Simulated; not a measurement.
# Se4Cs2Pd3, PBE: a self-consistent calculation at fixed positions

Program: an electronic-structure code (development build), plane waves with its own PAW datasets. The cell is a known structure type with other elements put in, then strained and with its atoms displaced. It was generated, and needn't be a real material.

## Input

Lengths are in Å, energies in eV and positions fractional. Keys for the starting density, mixing and convergence are left out.

```yaml
crystal:
  lattice:
    - [3.150238, -0.025414, 5.344522]
    - [3.36183, -7.361885, -0.090727]
    - [3.397928, -0.053133, -5.489405]
  atoms:
    - { symbol: Se, position: [0.520357, 0.20378, 0.205568] }
    - { symbol: Se, position: [0.228923, 0.210516, 0.564115] }
    - { symbol: Se, position: [0.481446, 0.758468, 0.803225] }
    - { symbol: Se, position: [0.76216, 0.789649, 0.411304] }
    - { symbol: Cs, position: [0.157351, 0.681339, 0.169213] }
    - { symbol: Cs, position: [0.830351, 0.32822, 0.838064] }
    - { symbol: Pd, position: [0.501033, 0.006333, 0.491079] }
    - { symbol: Pd, position: [0.006164, 0.002238, 0.507729] }
    - { symbol: Pd, position: [0.507708, 0.001397, 0.998361] }
kpoints:
  mp_grid: { grid: [4, 3, 4], shift: [0.0, 0.0, 0.5] }
magnetization:
  spin_polarized: false
scf:
  occupations: { method: fermi_dirac }
  lower_state_search: "off"
hamiltonian:
  pseudopotentials: { kind: paw }
  xc: pbe
basis:
  ecutwfc: 420
```

## Result

- Free energy: -54142.2725 eV per cell, -6015.8081 eV per atom (its zero depends on the PAW datasets)
- Energy extrapolated to zero smearing: -54142.2696 eV per cell
- Valence electrons: 136
- k-points at the start of the run: 24
- Spin: not polarised

Electrons near each atom are the smooth valence density's integral over a sphere (radii in Å: Se 1.40, Cs 1.40, Pd 1.40). The spheres may overlap, only waves up to 11 Å⁻¹ are summed, and the values aren't ionic charges.

| Atom | Electrons |
|---|---|
| Se 1 | 15.37 |
| Se 2 | 15.26 |
| Se 3 | 15.03 |
| Se 4 | 15.23 |
| Cs 5 | 6.69 |
| Cs 6 | 6.70 |
| Pd 7 | 17.63 |
| Pd 8 | 17.36 |
| Pd 9 | 17.59 |

Long-wave Fourier components of the smooth valence density, as its integral over the cell times exp(-iG·r), in electrons:

| h k l | d, Å | Re | Im |
|---|---|---|---|
| 0 1 0 | 7.321 | 55.8 | -0.19 |
| 1 0 -1 | 5.413 | -30.6 | 1.10 |
| 0 1 1 | 5.365 | -27.2 | -1.35 |
| 0 0 1 | 5.282 | -25.6 | -2.21 |
| 1 1 0 | 5.172 | -36.3 | -0.07 |
| 1 0 0 | 5.111 | -33.7 | 0.71 |
| 1 -1 -1 | 4.361 | -21.9 | -1.25 |
| 1 1 -1 | 4.344 | -26.5 | -5.02 |
| 0 2 1 | 3.754 | -11.9 | 0.71 |
| 1 2 0 | 3.681 | -12.1 | 6.44 |
| 0 1 -1 | 3.670 | -13.8 | 5.41 |
| 0 2 0 | 3.660 | -8.99 | -6.79 |
| 1 -1 0 | 3.616 | -4.25 | 0.80 |
| 1 1 1 | 3.271 | 38.6 | 6.09 |

This state isn't known to be the ground state.
